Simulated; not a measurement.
# CPr, r2SCAN: a self-consistent calculation at fixed positions

Program: an electronic-structure code (development build), plane waves with its own PAW datasets. The cell is a known structure type with other elements put in, at an estimated volume. It was generated, and needn't be a real material.

## Input

Lengths are in Å, energies in eV and positions fractional. Keys for the starting density, mixing and convergence are left out.

```yaml
crystal:
  lattice:
    - [0.0, 2.727416, 2.727416]
    - [2.727416, 0.0, 2.727416]
    - [2.727416, 2.727416, 0.0]
  atoms:
    - { symbol: C, position: [0.0, 0.0, 0.0] }
    - { symbol: Pr, position: [0.5, 0.5, 0.5] }
kpoints:
  mp_grid: { grid: [6, 6, 6], shift: [0.0, 0.0, 0.0] }
magnetization:
  spin_polarized: false
scf:
  occupations: { method: fermi_dirac }
  lower_state_search: standard
hamiltonian:
  pseudopotentials: { kind: paw }
  xc: r2scan
basis:
  ecutwfc: 500
```

## Result

- Free energy: -7199.2408 eV per cell, -3599.6204 eV per atom (its zero depends on the PAW datasets)
- Energy extrapolated to zero smearing: -7199.1408 eV per cell
- Valence electrons: 17
- k-points at the start of the run: 16
- Spin: not polarised

Electrons near each atom are the smooth valence density's integral over a sphere (radii in Å: C 1.06, Pr 1.40). The spheres may overlap, only waves up to 11 Å⁻¹ are summed, and the values aren't ionic charges.

| Atom | Electrons |
|---|---|
| C 1 | 3.48 |
| Pr 2 | 10.30 |

Long-wave Fourier components of the smooth valence density, as its integral over the cell times exp(-iG·r), in electrons:

| h k l | d, Å | Re | Im |
|---|---|---|---|
| 0 0 1 | 3.149 | -3.34 | 0.00 |
| 0 1 0 | 3.149 | -3.34 | 0.00 |
| 1 0 0 | 3.149 | -3.34 | 0.00 |
| 1 1 1 | 3.149 | -3.34 | 0.00 |
| 0 1 1 | 2.727 | 6.92 | 0.00 |
| 1 0 1 | 2.727 | 6.92 | 0.00 |
| 1 1 0 | 2.727 | 6.92 | 0.00 |
| 0 1 -1 | 1.929 | 3.05 | 0.00 |
| 1 0 -1 | 1.929 | 3.05 | 0.00 |
| 1 1 2 | 1.929 | 3.05 | 0.00 |
| 1 2 1 | 1.929 | 3.05 | 0.00 |
| 1 -1 0 | 1.929 | 3.05 | 0.00 |
| 2 1 1 | 1.929 | 3.05 | 0.00 |
| 0 1 2 | 1.645 | -0.49 | 0.00 |

This state isn't known to be the ground state.
